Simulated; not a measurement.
# Pt2ZnIn, a composed functional: a self-consistent calculation at fixed positions

Program: an electronic-structure code (development build), plane waves with its own PAW datasets. The cell is a known structure type with other elements put in, at an estimated volume, with no exact symmetry. It was generated, and needn't be a real material.

## Input

Lengths are in Å, energies in eV and positions fractional. Keys for the starting density, mixing and convergence are left out.

```yaml
crystal:
  lattice:
    - [2.97652432, -0.03838847, -0.01516168]
    - [-0.03838847, 2.93841159, 0.01296273]
    - [-0.03785292, 0.03236203, 7.26731736]
  atoms:
    - { symbol: Pt, position: [0.505023, 0.457146, 0.219122] }
    - { symbol: Pt, position: [0.479579, 0.496186, 0.773982] }
    - { symbol: Zn, position: [0.941572, 0.937517, 0.010489] }
    - { symbol: In, position: [0.009035, 0.030017, 0.512607] }
kpoints:
  mp_grid: { grid: [6, 6, 3], shift: [0.5, 0.5, 0.0] }
magnetization:
  spin_polarized: false
scf:
  occupations: { method: cold, width: 0.0136 }
  lower_state_search: "off"
hamiltonian:
  pseudopotentials: { kind: paw }
  xc: { exchange: r2scan, correlation: pbe }
basis:
  ecutwfc: 500
```

## Result

- Free energy: -34008.3003 eV per cell, -8502.0751 eV per atom (its zero depends on the PAW datasets)
- Energy extrapolated to zero smearing: -34008.3003 eV per cell
- Valence electrons: 61
- k-points at the start of the run: 54
- Spin: not polarised

Electrons near each atom are the smooth valence density's integral over a sphere (radii in Å: Pt 1.40, Zn 1.40, In 1.40). The spheres may overlap, only waves up to 11 Å⁻¹ are summed, and the values aren't ionic charges.

| Atom | Electrons |
|---|---|
| Pt 1 | 17.10 |
| Pt 2 | 17.09 |
| Zn 3 | 11.67 |
| In 4 | 11.58 |

Long-wave Fourier components of the smooth valence density, as its integral over the cell times exp(-iG·r), in electrons:

| h k l | d, Å | Re | Im |
|---|---|---|---|
| 0 0 1 | 7.267 | 5.19 | 0.30 |
| 0 0 2 | 3.633 | -6.06 | -3.67 |
| 1 0 0 | 2.976 | -6.24 | 1.57 |
| 0 1 0 | 2.938 | -6.02 | -1.30 |
| 1 0 -1 | 2.764 | -4.69 | 3.12 |
| 1 0 1 | 2.744 | -1.02 | 3.21 |
| 0 1 1 | 2.732 | -4.77 | 3.44 |
| 0 1 -1 | 2.715 | -0.63 | 4.19 |
| 0 0 3 | 2.422 | -7.06 | -0.59 |
| 1 0 -2 | 2.314 | 26.7 | 4.06 |
| 0 1 2 | 2.294 | 26.2 | 2.58 |
| 1 0 2 | 2.291 | 27.7 | 1.85 |
| 0 1 -2 | 2.275 | 27.0 | 4.92 |
| 1 -1 0 | 2.118 | 25.6 | -0.85 |

This state isn't known to be the ground state.
